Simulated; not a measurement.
# Ba2BiSbO6, a composed functional: a self-consistent calculation at fixed positions

Program: an electronic-structure code (development build), plane waves with its own PAW datasets. The cell is strained, with displaced atoms. It was generated, and needn't be a real material.

## Input

Lengths are in Å, energies in eV and positions fractional. Keys for the starting density, mixing and convergence are left out.

```yaml
crystal:
  lattice:
    - [3.049124, 1.782218, 4.974823]
    - [-3.049878, 1.753404, 4.985512]
    - [-0.02533, -3.474875, 4.958609]
  atoms:
    - { symbol: Ba, position: [0.243128, 0.267129, 0.224197] }
    - { symbol: Ba, position: [0.723898, 0.742348, 0.782519] }
    - { symbol: Bi, position: [0.988213, 0.007953, 0.009027] }
    - { symbol: Sb, position: [0.504685, 0.47791, 0.491947] }
    - { symbol: O, position: [0.832624, 0.660409, 0.288434] }
    - { symbol: O, position: [0.237143, 0.79604, 0.691008] }
    - { symbol: O, position: [0.688887, 0.280693, 0.751839] }
    - { symbol: O, position: [0.247993, 0.258735, 0.739976] }
    - { symbol: O, position: [0.730139, 0.22154, 0.315546] }
    - { symbol: O, position: [0.334752, 0.760439, 0.172804] }
kpoints:
  mp_grid: { grid: [2, 2, 2], shift: [0, 0, 0] }
magnetization:
  spin_polarized: false
scf:
  occupations: { method: fermi_dirac, width: 0.0148 }
hamiltonian:
  pseudopotentials: { kind: paw }
  xc: { exchange: pbe, correlation: pbe, exx: { coeff: 0.269 } }
basis:
  ecutwfc: 420
```

## Result

The hybrid ran on the mesh above. Its free energy and density were then corrected to a 4×4×4 mesh, by adding the change that a PBE run showed between the two meshes.

- Free energy: -34199.8096 eV per cell, -3419.9810 eV per atom (its zero depends on the PAW datasets)
- Valence electrons: 86
- k-points at the start of the run: 8
- Spin: not polarised

Electrons near each atom are the smooth valence density's integral over a sphere (radii in Å: Ba 1.40, Bi 1.40, Sb 1.40, O 0.95). The spheres may overlap, only waves up to 11 Å⁻¹ are summed, and the values aren't ionic charges.

| Atom | Electrons |
|---|---|
| Ba 1 | 7.37 |
| Ba 2 | 7.38 |
| Bi 3 | 12.76 |
| Sb 4 | 13.59 |
| O 5 | 5.68 |
| O 6 | 5.62 |
| O 7 | 5.76 |
| O 8 | 5.72 |
| O 9 | 5.80 |
| O 10 | 5.71 |

Long-wave Fourier components of the smooth valence density, as the integral over the cell of the density times exp(-iG·r), in electrons:

| h k l | d, Å | Re | Im |
|---|---|---|---|
| 1 0 0 | 4.991 | -3.49 | 0.71 |
| 1 1 1 | 4.973 | -2.74 | -2.32 |
| 0 1 0 | 4.964 | -2.68 | -3.01 |
| 0 0 1 | 4.933 | -1.37 | -0.31 |
| 0 1 1 | 4.315 | 20.0 | 5.13 |
| 1 1 0 | 4.306 | 19.5 | -0.90 |
| 1 0 1 | 4.279 | 19.0 | -4.68 |
| 1 2 1 | 3.051 | 14.4 | -0.03 |
| 2 1 1 | 3.050 | 17.1 | 7.01 |
| 1 -1 0 | 3.049 | 13.4 | -5.18 |
| 1 0 -1 | 3.045 | 12.6 | -0.48 |
| 1 1 2 | 3.027 | 15.2 | -2.72 |
| 0 1 -1 | 3.020 | 14.5 | 0.96 |
| 1 -1 -1 | 2.606 | -1.21 | 2.97 |

This state isn't known to be the ground state.
